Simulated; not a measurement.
# Se8La4Pd4, PBEsol: a self-consistent calculation at fixed positions

Program: an electronic-structure code (development build), plane waves with its own PAW datasets. The cell is a known structure type with other elements put in, at an estimated volume. It was generated, and needn't be a real material.

## Input

Lengths are in Å, energies in eV and positions fractional. Keys for the starting density, mixing and convergence are left out.

```yaml
crystal:
  lattice:
    - [6.711396, 0.0, 0.0]
    - [0.0, 7.438145, 0.0]
    - [-0.912229, 0.0, 7.057495]
  atoms:
    - { symbol: Se, position: [0.4027, 0.6106, 0.71959] }
    - { symbol: Se, position: [0.5973, 0.1106, 0.78041] }
    - { symbol: Se, position: [0.5973, 0.3894, 0.28041] }
    - { symbol: Se, position: [0.4027, 0.8894, 0.21959] }
    - { symbol: La, position: [0.807, 0.04801, 0.19902] }
    - { symbol: La, position: [0.193, 0.54801, 0.30098] }
    - { symbol: La, position: [0.193, 0.95199, 0.80098] }
    - { symbol: La, position: [0.807, 0.45199, 0.69902] }
    - { symbol: Pd, position: [0.4252, 0.1614, 0.4489] }
    - { symbol: Pd, position: [0.5748, 0.6614, 0.0511] }
    - { symbol: Pd, position: [0.5748, 0.8386, 0.5511] }
    - { symbol: Pd, position: [0.4252, 0.3386, 0.9489] }
    - { symbol: Se, position: [0.08004, 0.22589, 0.49993] }
    - { symbol: Se, position: [0.91996, 0.72589, 7.0e-05] }
    - { symbol: Se, position: [0.91996, 0.77411, 0.50007] }
    - { symbol: Se, position: [0.08004, 0.27411, 0.99993] }
kpoints:
  mp_grid: { grid: [3, 3, 3], shift: [0.5, 0.5, 0.5] }
magnetization:
  spin_polarized: false
scf:
  occupations: { method: fermi_dirac }
  lower_state_search: "off"
hamiltonian:
  pseudopotentials: { kind: paw }
  xc: pbesol
basis:
  ecutwfc: 420
```

## Result

- Free energy: -95685.8087 eV per cell, -5980.3630 eV per atom (its zero depends on the PAW datasets)
- Energy extrapolated to zero smearing: -95685.6379 eV per cell
- Valence electrons: 244
- k-points at the start of the run: 10
- Spin: not polarised

Electrons near each atom are the smooth valence density's integral over a sphere (radii in Å: Se 1.40, La 1.40, Pd 1.40). The spheres may overlap, only waves up to 11 Å⁻¹ are summed, and the values aren't ionic charges.

| Atom | Electrons |
|---|---|
| Se 1 | 15.20 |
| Se 2 | 15.20 |
| Se 3 | 15.20 |
| Se 4 | 15.20 |
| La 5 | 8.25 |
| La 6 | 8.25 |
| La 7 | 8.25 |
| La 8 | 8.25 |
| Pd 9 | 17.46 |
| Pd 10 | 17.46 |
| Pd 11 | 17.46 |
| Pd 12 | 17.46 |
| Se 13 | 15.24 |
| Se 14 | 15.24 |
| Se 15 | 15.24 |
| Se 16 | 15.24 |

Long-wave Fourier components of the smooth valence density, as its integral over the cell times exp(-iG·r), in electrons:

| h k l | d, Å | Re | Im |
|---|---|---|---|
| 1 0 0 | 6.656 | -42.6 | 0.00 |
| 0 1 1 | 5.120 | -22.1 | 0.00 |
| 0 1 -1 | 5.120 | -22.1 | 0.00 |
| 1 1 0 | 4.960 | -21.4 | 0.00 |
| 1 -1 0 | 4.960 | 21.4 | 0.00 |
| 1 1 -1 | 4.254 | 20.4 | 0.00 |
| 1 -1 -1 | 4.254 | 20.4 | 0.00 |
| 1 1 1 | 3.887 | 8.04 | 0.00 |
| 1 -1 1 | 3.887 | 8.04 | 0.00 |
| 0 2 0 | 3.719 | -44.0 | 0.00 |
| 0 0 2 | 3.529 | 28.9 | 0.00 |
| 2 0 0 | 3.328 | 56.1 | 0.00 |
| 1 0 -2 | 3.297 | 20.8 | 0.00 |
| 0 2 1 | 3.290 | 20.4 | 0.00 |

This state isn't known to be the ground state.
